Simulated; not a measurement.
# Pt2H, HSE06: a self-consistent calculation at fixed positions

Program: an electronic-structure code (development build), plane waves with its own PAW datasets. The cell is a known structure type with other elements put in, then strained and with its atoms displaced. It was generated, and needn't be a real material.

## Input

Lengths are in Å, energies in eV and positions fractional. Keys for the starting density, mixing and convergence are left out.

```yaml
crystal:
  lattice:
    - [2.87374, -0.00203, 0.008344]
    - [-1.438628, 2.478398, -0.000553]
    - [0.013582, 0.006802, 4.719868]
  atoms:
    - { symbol: Pt, position: [0.676543, 0.320826, 0.783415] }
    - { symbol: Pt, position: [0.330011, 0.701236, 0.26881] }
    - { symbol: H, position: [0.029161, 0.995475, 0.023693] }
kpoints:
  mp_grid: { grid: [4, 4, 2], shift: [0, 0, 0] }
magnetization:
  spin_polarized: false
scf:
  occupations: { method: fermi_dirac }
hamiltonian:
  pseudopotentials: { kind: paw }
  xc: hse06
basis:
  ecutwfc: 420
```

## Result

The hybrid ran on the mesh above. Its free energy and density were then corrected to a 7×7×4 mesh, by adding the change that a PBE run showed between the two meshes.

- Free energy: -25065.6728 eV per cell, -8355.2243 eV per atom (its zero depends on the PAW datasets)
- Valence electrons: 37
- k-points at the start of the run: 20
- Spin: not polarised

Electrons near each atom are the smooth valence density's integral over a sphere (radii in Å: Pt 1.40, H 0.66). The spheres may overlap, only waves up to 11 Å⁻¹ are summed, and the values aren't ionic charges.

| Atom | Electrons |
|---|---|
| Pt 1 | 17.07 |
| Pt 2 | 17.07 |
| H 3 | 0.63 |

Long-wave Fourier components of the smooth valence density, as its integral over the cell times exp(-iG·r), in electrons:

| h k l | d, Å | Re | Im |
|---|---|---|---|
| 0 0 1 | 4.720 | 2.07 | -0.33 |
| 1 -1 0 | 2.487 | -11.1 | -0.68 |
| 1 0 0 | 2.484 | -7.73 | 0.08 |
| 0 1 0 | 2.477 | -5.96 | 0.46 |
| 0 0 2 | 2.360 | -15.1 | 5.15 |
| 1 0 1 | 2.204 | -13.0 | 2.35 |
| 1 -1 1 | 2.204 | 11.1 | -1.39 |
| 1 -1 -1 | 2.197 | -11.1 | -2.52 |
| 0 1 1 | 2.196 | 13.6 | -3.19 |
| 1 0 -1 | 2.192 | 13.1 | 1.82 |
| 0 1 -1 | 2.191 | -13.6 | -1.25 |
| 1 0 2 | 1.716 | 3.57 | -1.33 |
| 1 -1 2 | 1.715 | 6.76 | -2.02 |
| 0 1 2 | 1.711 | 4.18 | -1.71 |

This state isn't known to be the ground state.
